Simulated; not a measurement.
# Pt2Tl4, PBE: a self-consistent calculation at fixed positions

Program: an electronic-structure code (development build), plane waves with its own PAW datasets. The cell is strained, with displaced atoms. It was generated, and needn't be a real material.

## Input

Lengths are in Å, energies in eV and positions fractional. Keys for the starting density, mixing and convergence are left out.

```yaml
crystal:
  lattice:
    - [0.039799, -0.046169, 5.417481]
    - [3.361508, -3.35668, 2.761434]
    - [3.338679, 3.37365, -2.712645]
  atoms:
    - { symbol: Pt, position: [0.256224, 0.993415, 0.988356] }
    - { symbol: Pt, position: [0.746229, 0.00173, 0.995853] }
    - { symbol: Tl, position: [0.642101, 0.509026, 0.820232] }
    - { symbol: Tl, position: [0.151012, 0.190951, 0.51168] }
    - { symbol: Tl, position: [0.331127, 0.504698, 0.15446] }
    - { symbol: Tl, position: [0.844745, 0.836118, 0.511416] }
kpoints:
  mp_grid: { grid: [4, 4, 4], shift: [0.0, 0.0, 0.5] }
magnetization:
  spin_polarized: false
scf:
  occupations: { method: fermi_dirac }
  lower_state_search: "off"
hamiltonian:
  pseudopotentials: { kind: paw }
  xc: pbe
basis:
  ecutwfc: 420
```

## Result

- Free energy: -70822.0069 eV per cell, -11803.6678 eV per atom (its zero depends on the PAW datasets)
- Energy extrapolated to zero smearing: -70821.9743 eV per cell
- Valence electrons: 88
- k-points at the start of the run: 32
- Spin: not polarised

Electrons near each atom are the smooth valence density's integral over a sphere (radii in Å: Pt 1.40, Tl 1.40). The spheres may overlap, only waves up to 11 Å⁻¹ are summed, and the values aren't ionic charges.

| Atom | Electrons |
|---|---|
| Pt 1 | 17.15 |
| Pt 2 | 17.13 |
| Tl 3 | 11.43 |
| Tl 4 | 11.40 |
| Tl 5 | 11.43 |
| Tl 6 | 11.41 |

Long-wave Fourier components of the smooth valence density, as its integral over the cell times exp(-iG·r), in electrons:

| h k l | d, Å | Re | Im |
|---|---|---|---|
| 0 0 1 | 4.744 | 19.3 | 3.63 |
| 0 1 0 | 4.719 | 18.1 | 0.55 |
| 1 1 -1 | 4.244 | -0.21 | 0.36 |
| 1 1 0 | 4.243 | 1.04 | 1.05 |
| 1 0 -1 | 4.182 | -3.88 | -0.77 |
| 1 0 0 | 4.173 | -0.60 | -0.70 |
| 0 1 1 | 3.350 | 9.34 | 2.35 |
| 0 1 -1 | 3.342 | 9.70 | 0.17 |
| 2 1 -1 | 2.708 | 4.72 | 1.71 |
| 1 2 0 | 2.640 | -17.7 | 1.87 |
| 1 2 -1 | 2.638 | 17.2 | -1.45 |
| 1 1 -2 | 2.632 | -18.4 | 1.07 |
| 1 1 1 | 2.631 | 17.7 | 0.62 |
| 1 0 -2 | 2.619 | 16.8 | 0.34 |

This state isn't known to be the ground state.
